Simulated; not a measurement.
# Sb4W2, r2SCAN0: a self-consistent calculation at fixed positions

Program: an electronic-structure code (development build), plane waves with its own PAW datasets. The cell is a known structure type with other elements put in, at an estimated volume. It was generated, and needn't be a real material.

## Input

Lengths are in Å, energies in eV and positions fractional. Keys for the starting density, mixing and convergence are left out.

```yaml
crystal:
  lattice:
    - [0.0, 3.52736842, 0.0]
    - [4.73210717, -1.76368421, 0.0]
    - [-0.65543556, 1.76368421, -7.24467826]
  atoms:
    - { symbol: Sb, position: [0.138, 0.2519, 0.9759] }
    - { symbol: Sb, position: [0.862, 0.7481, 0.0241] }
    - { symbol: Sb, position: [0.5988, 0.8008, 0.6032] }
    - { symbol: Sb, position: [0.4012, 0.1992, 0.3968] }
    - { symbol: W, position: [0.8418, 0.3901, 0.7065], spin: 1.0 }
    - { symbol: W, position: [0.1582, 0.6099, 0.2935], spin: 1.0 }
kpoints:
  mp_grid: { grid: [6, 4, 3], shift: [0, 0, 0] }
magnetization:
  spin_polarized: true
scf:
  occupations: { method: fermi_dirac }
hamiltonian:
  pseudopotentials: { kind: paw }
  xc: r2scan0
basis:
  ecutwfc: 500
```

## Result

- Free energy: -46780.3559 eV per cell, -7796.7260 eV per atom (its zero depends on the PAW datasets)
- Energy extrapolated to zero smearing: -46780.3517 eV per cell
- Valence electrons: 88
- k-points at the start of the run: 38
- Spin: collinear, with every site's spin moment under 0.01 μB

Electrons near each atom are the smooth valence density's integral over a sphere (radii in Å: Sb 1.40, W 1.40). The spheres may overlap, only waves up to 11 Å⁻¹ are summed, and the values aren't ionic charges.

| Atom | Electrons |
|---|---|
| Sb 1 | 13.51 |
| Sb 2 | 13.51 |
| Sb 3 | 13.30 |
| Sb 4 | 13.30 |
| W 5 | 12.50 |
| W 6 | 12.50 |

Long-wave Fourier components of the smooth valence density, as its integral over the cell times exp(-iG·r), in electrons:

| h k l | d, Å | Re | Im |
|---|---|---|---|
| 0 0 1 | 7.245 | -1.56 | 0.00 |
| 0 1 0 | 4.713 | -9.28 | 0.00 |
| 0 1 -1 | 4.124 | -4.42 | 0.00 |
| 0 1 1 | 3.797 | 0.70 | 0.00 |
| 0 0 2 | 3.622 | 9.68 | 0.00 |
| 1 -1 1 | 3.243 | 5.69 | 0.00 |
| 1 0 0 | 3.243 | 5.69 | 0.00 |
| 1 0 1 | 3.199 | 4.55 | 0.00 |
| 1 -1 0 | 3.199 | 4.55 | 0.00 |
| 0 1 -2 | 3.006 | -5.73 | 0.00 |
| 1 -1 2 | 2.768 | 34.1 | 0.00 |
| 1 0 -1 | 2.768 | 34.1 | 0.00 |
| 0 1 2 | 2.755 | 25.6 | 0.00 |
| 1 0 2 | 2.688 | 18.6 | 0.00 |

This state isn't known to be the ground state.
